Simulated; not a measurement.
# O4Bi2ITb, PBE: a self-consistent calculation at fixed positions

Program: an electronic-structure code (development build), plane waves with its own PAW datasets. The cell is a known structure type with other elements put in, at an estimated volume. It was generated, and needn't be a real material.

## Input

Lengths are in Å, energies in eV and positions fractional. Keys for the starting density, mixing and convergence are left out.

```yaml
crystal:
  lattice:
    - [3.941536, 0.0, 0.0]
    - [0.0, 3.941536, 0.0]
    - [0.0, 0.0, 9.68157]
  atoms:
    - { symbol: O, position: [0.0, 0.5, 0.1395] }
    - { symbol: O, position: [0.5, 0.0, 0.1395] }
    - { symbol: O, position: [0.0, 0.5, 0.8605] }
    - { symbol: O, position: [0.5, 0.0, 0.8605] }
    - { symbol: Bi, position: [0.5, 0.5, 0.258] }
    - { symbol: Bi, position: [0.5, 0.5, 0.742] }
    - { symbol: I, position: [0.0, 0.0, 0.5] }
    - { symbol: Tb, position: [0.0, 0.0, 0.0] }
kpoints:
  mp_grid: { grid: [5, 5, 2], shift: [0.0, 0.0, 0.5] }
magnetization:
  spin_polarized: false
scf:
  occupations: { method: fermi_dirac }
  lower_state_search: "off"
hamiltonian:
  pseudopotentials: { kind: paw }
  xc: pbe
basis:
  ecutwfc: 420
```

## Result

- Free energy: -44518.7500 eV per cell, -5564.8437 eV per atom (its zero depends on the PAW datasets)
- Energy extrapolated to zero smearing: -44518.3992 eV per cell
- Valence electrons: 90
- k-points at the start of the run: 6
- Spin: not polarised

Electrons near each atom are the smooth valence density's integral over a sphere (radii in Å: O 0.95, Bi 1.40, I 1.40, Tb 1.40). The spheres may overlap, only waves up to 11 Å⁻¹ are summed, and the values aren't ionic charges.

| Atom | Electrons |
|---|---|
| O 1 | 5.65 |
| O 2 | 5.65 |
| O 3 | 5.65 |
| O 4 | 5.65 |
| Bi 5 | 12.67 |
| Bi 6 | 12.67 |
| I 7 | 15.12 |
| Tb 8 | 16.88 |

Long-wave Fourier components of the smooth valence density, as its integral over the cell times exp(-iG·r), in electrons:

| h k l | d, Å | Re | Im |
|---|---|---|---|
| 0 0 1 | 9.682 | 15.4 | 0.00 |
| 0 0 2 | 4.841 | 2.62 | 0.00 |
| 0 1 0 | 3.942 | 6.48 | 0.00 |
| 1 0 0 | 3.942 | 6.48 | 0.00 |
| 0 1 1 | 3.651 | 2.55 | 0.00 |
| 0 1 -1 | 3.651 | 2.55 | 0.00 |
| 1 0 1 | 3.651 | 2.55 | 0.00 |
| 1 0 -1 | 3.651 | 2.55 | 0.00 |
| 0 0 3 | 3.227 | -12.4 | 0.00 |
| 0 1 2 | 3.057 | 38.0 | 0.00 |
| 0 1 -2 | 3.057 | 38.0 | 0.00 |
| 1 0 2 | 3.057 | 38.0 | 0.00 |
| 1 0 -2 | 3.057 | 38.0 | 0.00 |
| 1 1 0 | 2.787 | 17.6 | 0.00 |

This state isn't known to be the ground state.
